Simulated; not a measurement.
# N8, PBE: a self-consistent calculation at fixed positions

Program: an electronic-structure code (development build), plane waves with its own PAW datasets. The cell is strained, with displaced atoms. It was generated, and needn't be a real material.

## Input

Lengths are in Å, energies in eV and positions fractional. Keys for the starting density, mixing and convergence are left out.

```yaml
crystal:
  lattice:
    - [5.55263709, -0.10004173, -0.11819613]
    - [-0.10004173, 5.53006086, 0.02842316]
    - [-0.11819613, 0.02842316, 5.68937598]
  atoms:
    - { symbol: "N", position: [0.03890264, 0.05819599, 0.04709037] }
    - { symbol: "N", position: [0.44734305, 0.93871233, 0.56581026] }
    - { symbol: "N", position: [0.56516881, 0.44059984, 0.94685677] }
    - { symbol: "N", position: [0.94468925, 0.54425249, 0.43560679] }
    - { symbol: "N", position: [0.94587228, 0.94479592, 0.94308932] }
    - { symbol: "N", position: [0.56838592, 0.0293559, 0.44838502] }
    - { symbol: "N", position: [0.44225406, 0.5431609, 0.05107197] }
    - { symbol: "N", position: [0.06487299, 0.45675585, 0.55346562] }
kpoints:
  mp_grid: { grid: [3, 3, 3], shift: [0.5, 0.0, 0.5] }
magnetization:
  spin_polarized: false
scf:
  occupations: { method: fermi_dirac }
  lower_state_search: "off"
hamiltonian:
  pseudopotentials: { kind: paw }
  xc: pbe
basis:
  ecutwfc: 420
```

## Result

- Free energy: -3070.5812 eV per cell, -383.8227 eV per atom (its zero depends on the PAW datasets)
- Energy extrapolated to zero smearing: -3070.5812 eV per cell
- Valence electrons: 40
- k-points at the start of the run: 14
- Spin: not polarised

Electrons near each atom are the smooth valence density's integral over a sphere (radii in Å: N 1.02). The spheres may overlap, only waves up to 11 Å⁻¹ are summed, and the values aren't ionic charges.

| Atom | Electrons |
|---|---|
| N 1 | 6.00 |
| N 2 | 5.62 |
| N 3 | 5.53 |
| N 4 | 5.72 |
| N 5 | 6.00 |
| N 6 | 5.62 |
| N 7 | 5.53 |
| N 8 | 5.71 |

Long-wave Fourier components of the smooth valence density, as its integral over the cell times exp(-iG·r), in electrons:

| h k l | d, Å | Re | Im |
|---|---|---|---|
| 0 0 1 | 5.685 | 0.30 | 0.39 |
| 1 0 0 | 5.546 | 0.33 | 0.74 |
| 0 1 0 | 5.527 | -0.15 | 0.37 |
| 1 0 -1 | 4.056 | -0.15 | 0.79 |
| 1 -1 0 | 3.987 | -0.16 | 1.34 |
| 0 1 1 | 3.981 | -0.15 | -0.41 |
| 0 1 -1 | 3.945 | 0.17 | -1.76 |
| 1 0 1 | 3.890 | 0.65 | -0.13 |
| 1 1 0 | 3.847 | 0.09 | 0.40 |
| 1 -1 -1 | 3.322 | 22.8 | -1.17 |
| 1 1 -1 | 3.220 | 22.8 | 0.05 |
| 1 -1 1 | 3.210 | 22.8 | -1.09 |
| 1 1 1 | 3.153 | 22.6 | 0.52 |
| 0 0 2 | 2.843 | 18.7 | 0.27 |

This state isn't known to be the ground state.
